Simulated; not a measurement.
# Br16Be8Cr, r2SCAN: a self-consistent calculation at fixed positions

Program: an electronic-structure code (development build), plane waves with its own PAW datasets. The cell is a crystal's, with a point defect. It was generated, and needn't be a real material.

## Input

Lengths are in Å, energies in eV and positions fractional. Keys for the starting density, mixing and convergence are left out.

```yaml
crystal:
  lattice:
    - [2.845421, 5.329196, 8.444067]
    - [8.48987, -5.311556, 2.819188]
    - [2.847865, 5.339003, -2.821644]
  atoms:
    - { symbol: Br, position: [0.062597, 0.054838, 0.247509] }
    - { symbol: Br, position: [0.040974, 0.544593, 0.727359] }
    - { symbol: Br, position: [0.554748, 0.037616, 0.703226] }
    - { symbol: Br, position: [0.546188, 0.563117, 0.230982] }
    - { symbol: Br, position: [0.429378, 0.451062, 0.765305] }
    - { symbol: Br, position: [0.431726, 0.966826, 0.291105] }
    - { symbol: Br, position: [0.954631, 0.429932, 0.277213] }
    - { symbol: Br, position: [0.954242, 0.922187, 0.772275] }
    - { symbol: Br, position: [0.190284, 0.170684, 0.754878] }
    - { symbol: Br, position: [0.187924, 0.65736, 0.232618] }
    - { symbol: Br, position: [0.689245, 0.16265, 0.247769] }
    - { symbol: Br, position: [0.690067, 0.664635, 0.729916] }
    - { symbol: Br, position: [0.310021, 0.327034, 0.260423] }
    - { symbol: Br, position: [0.305714, 0.840394, 0.77118] }
    - { symbol: Br, position: [0.823433, 0.333113, 0.761286] }
    - { symbol: Br, position: [0.806693, 0.840155, 0.26732] }
    - { symbol: Be, position: [0.116832, 0.010591, 0.871507] }
    - { symbol: Be, position: [0.132114, 0.506186, 0.371569] }
    - { symbol: Be, position: [0.614916, 0.009558, 0.364446] }
    - { symbol: Be, position: [0.624905, 0.502108, 0.879705] }
    - { symbol: Be, position: [0.372997, 0.007169, 0.658621] }
    - { symbol: Be, position: [0.393987, 0.500383, 0.099684] }
    - { symbol: Be, position: [0.864413, 0.00455, 0.13989] }
    - { symbol: Be, position: [0.89066, 0.488109, 0.620152] }
    - { symbol: Cr, position: [0.962649, 0.692805, 0.461986] }
kpoints:
  mp_grid: { grid: [2, 2, 3], shift: [0.0, 0.5, 0.0] }
magnetization:
  spin_polarized: false
scf:
  occupations: { method: fermi_dirac }
  lower_state_search: "off"
hamiltonian:
  pseudopotentials: { kind: paw }
  xc: r2scan
basis:
  ecutwfc: 500
```

## Result

- Free energy: -48834.4651 eV per cell, -1953.3786 eV per atom (its zero depends on the PAW datasets)
- Energy extrapolated to zero smearing: -48834.4448 eV per cell
- Valence electrons: 142
- k-points at the start of the run: 6
- Spin: not polarised

Electrons near each atom are the smooth valence density's integral over a sphere (radii in Å: Br 1.40, Be 1.31, Cr 1.40). The spheres may overlap, only waves up to 11 Å⁻¹ are summed, and the values aren't ionic charges.

| Atom | Electrons |
|---|---|
| Br 1 | 6.08 |
| Br 2 | 6.28 |
| Br 3 | 6.26 |
| Br 4 | 6.17 |
| Br 5 | 6.13 |
| Br 6 | 6.17 |
| Br 7 | 6.18 |
| Br 8 | 6.15 |
| Br 9 | 6.18 |
| Br 10 | 6.27 |
| Br 11 | 6.22 |
| Br 12 | 6.13 |
| Br 13 | 6.12 |
| Br 14 | 6.17 |
| Br 15 | 6.16 |
| Br 16 | 6.21 |
| Be 17 | 1.90 |
| Be 18 | 2.25 |
| Be 19 | 2.22 |
| Be 20 | 1.70 |
| Be 21 | 2.21 |
| Be 22 | 2.00 |
| Be 23 | 1.91 |
| Be 24 | 2.39 |
| Cr 25 | 13.26 |

Long-wave Fourier components of the smooth valence density, as the integral over the cell of the density times exp(-iG·r), in electrons:

| h k l | d, Å | Re | Im |
|---|---|---|---|
| 0 1 0 | 9.990 | -4.23 | 11.8 |
| 1 0 0 | 9.953 | 14.2 | 0.89 |
| 1 1 0 | 7.990 | -10.3 | 10.0 |
| 0 0 1 | 6.409 | -14.5 | -3.09 |
| 1 -1 0 | 6.381 | -1.77 | -11.8 |
| 1 0 1 | 6.034 | -10.7 | -6.43 |
| 0 1 -1 | 6.015 | 2.23 | -10.6 |
| 1 -1 1 | 5.330 | 18.1 | 11.7 |
| 1 1 1 | 5.015 | 31.8 | -9.41 |
| 0 2 0 | 4.995 | 12.0 | -7.14 |
| 1 1 -1 | 4.984 | 3.48 | -10.3 |
| 2 0 0 | 4.977 | 13.2 | 6.67 |
| 0 1 1 | 4.933 | 3.42 | -10.4 |
| 1 2 0 | 4.922 | -9.35 | -7.53 |

This state isn't known to be the ground state. Spin polarisation was switched off, and a magnetic state may lie much lower.
